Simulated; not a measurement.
# CaPd5, a composed functional: a self-consistent calculation at fixed positions

Program: an electronic-structure code (development build), plane waves with its own PAW datasets. The cell matches entry 1527060 of the Crystallography Open Database, at 0.977 times its volume per atom.

## Input

Lengths are in Å, energies in eV and positions fractional. Keys for the starting density, mixing and convergence are left out.

```yaml
crystal:
  lattice:
    - [2.553331, 4.422496, 0.0]
    - [-2.553331, 4.422496, 0.0]
    - [0.0, 0.0, 4.190896]
  atoms:
    - { symbol: Ca, position: [0.0, 0.0, 0.0] }
    - { symbol: Pd, position: [0.5, 0.5, 0.5] }
    - { symbol: Pd, position: [0.5, 0.0, 0.5] }
    - { symbol: Pd, position: [0.0, 0.5, 0.5] }
    - { symbol: Pd, position: [0.3333, 0.3334, 0.0] }
    - { symbol: Pd, position: [0.6666, 0.6667, 0.0] }
kpoints:
  mp_grid: { grid: [4, 4, 4], shift: [0.0, 0.0, 0.0] }
magnetization:
  spin_polarized: false
scf:
  occupations: { method: methfessel_paxton, width: 0.0748 }
  lower_state_search: "off"
hamiltonian:
  pseudopotentials: { kind: paw }
  xc: { exchange: r2scan, correlation: pbe }
basis:
  ecutwfc: 500
```

## Result

- Free energy: -36749.7326 eV per cell, -6124.9554 eV per atom (its zero depends on the PAW datasets)
- Energy extrapolated to zero smearing: -36749.7321 eV per cell
- Valence electrons: 100
- k-points at the start of the run: 21
- Spin: not polarised

Electrons near each atom are the smooth valence density's integral over a sphere (radii in Å: Ca 1.40, Pd 1.40). The spheres may overlap, only waves up to 11 Å⁻¹ are summed, and the values aren't ionic charges.

| Atom | Electrons |
|---|---|
| Ca 1 | 8.50 |
| Pd 2 | 17.71 |
| Pd 3 | 17.71 |
| Pd 4 | 17.71 |
| Pd 5 | 17.66 |
| Pd 6 | 17.66 |

Long-wave Fourier components of the smooth valence density, as its integral over the cell times exp(-iG·r), in electrons:

| h k l | d, Å | Re | Im |
|---|---|---|---|
| 0 1 0 | 4.423 | -21.9 | 0.00 |
| 1 0 0 | 4.423 | -21.9 | 0.00 |
| 1 1 0 | 4.423 | -21.9 | 0.00 |
| 0 0 1 | 4.191 | -7.14 | 0.00 |
| 0 1 1 | 3.042 | 5.62 | 0.00 |
| 0 1 -1 | 3.042 | 5.62 | 0.00 |
| 1 0 1 | 3.042 | 5.62 | 0.00 |
| 1 0 -1 | 3.042 | 5.62 | 0.00 |
| 1 1 1 | 3.042 | 5.63 | 0.00 |
| 1 1 -1 | 3.042 | 5.63 | 0.00 |
| 1 -1 0 | 2.553 | 14.7 | 0.01 |
| 1 2 0 | 2.553 | 14.7 | -0.01 |
| 2 1 0 | 2.553 | 14.7 | 0.01 |
| 0 2 0 | 2.211 | 21.1 | 0.01 |

This state isn't known to be the ground state.
